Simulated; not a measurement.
# Cu2Yb2Ge2, a composed functional: a self-consistent calculation at fixed positions

Program: an electronic-structure code (development build), plane waves with its own PAW datasets. The cell matches entry 1535248 of the Crystallography Open Database, at 0.995 times its volume per atom.

## Input

Lengths are in Å, energies in eV and positions fractional. Keys for the starting density, mixing and convergence are left out.

```yaml
crystal:
  lattice:
    - [2.10359, 3.643521, 0.0]
    - [-2.10359, 3.643521, 0.0]
    - [0.0, 0.0, 7.028277]
  atoms:
    - { symbol: Cu, position: [0.3333, 0.3334, 0.7119] }
    - { symbol: Cu, position: [0.6666, 0.6667, 0.2119] }
    - { symbol: Yb, position: [0.0, 0.0, 0.0] }
    - { symbol: Yb, position: [0.0, 0.0, 0.5] }
    - { symbol: Ge, position: [0.3333, 0.3334, 0.2752] }
    - { symbol: Ge, position: [0.6666, 0.6667, 0.7752] }
kpoints:
  mp_grid: { grid: [3, 3, 2], shift: [0, 0, 0] }
magnetization:
  spin_polarized: false
scf:
  occupations: { method: fermi_dirac }
hamiltonian:
  pseudopotentials: { kind: paw }
  xc:
    exchange: pbe
    correlation: pbe
    exx: { coeff: 0.329, omega: 0.206 }
basis:
  ecutwfc: 420
```

## Result

The hybrid ran on the mesh above. Its free energy and density were then corrected to a 5×5×3 mesh, by adding the change that a PBE run showed between the two meshes.

- Free energy: -49429.2436 eV per cell, -8238.2073 eV per atom (its zero depends on the PAW datasets)
- Valence electrons: 114
- k-points at the start of the run: 8
- Spin: not polarised

Electrons near each atom are the smooth valence density's integral over a sphere (radii in Å: Cu 1.40, Yb 1.40, Ge 1.40). The spheres may overlap, only waves up to 11 Å⁻¹ are summed, and the values aren't ionic charges.

| Atom | Electrons |
|---|---|
| Cu 1 | 18.79 |
| Cu 2 | 18.79 |
| Yb 3 | 22.25 |
| Yb 4 | 22.25 |
| Ge 5 | 13.17 |
| Ge 6 | 13.17 |

Long-wave Fourier components of the smooth valence density, as its integral over the cell times exp(-iG·r), in electrons:

| h k l | d, Å | Re | Im |
|---|---|---|---|
| 0 1 0 | 3.643 | 10.0 | 0.01 |
| 1 0 0 | 3.643 | 10.0 | -0.01 |
| 1 1 0 | 3.643 | 10.1 | 0.00 |
| 0 0 2 | 3.514 | -11.9 | -7.79 |
| 0 1 1 | 3.235 | 8.14 | 8.99 |
| 0 1 -1 | 3.235 | -8.13 | 8.98 |
| 1 0 1 | 3.235 | 8.13 | 8.98 |
| 1 0 -1 | 3.235 | -8.14 | 8.99 |
| 1 1 1 | 3.235 | -8.13 | -8.98 |
| 1 1 -1 | 3.235 | 8.13 | -8.98 |
| 0 1 2 | 2.529 | 49.8 | 3.45 |
| 0 1 -2 | 2.529 | 49.8 | -3.46 |
| 1 0 2 | 2.529 | 49.8 | 3.46 |
| 1 0 -2 | 2.529 | 49.8 | -3.45 |

This state isn't known to be the ground state.
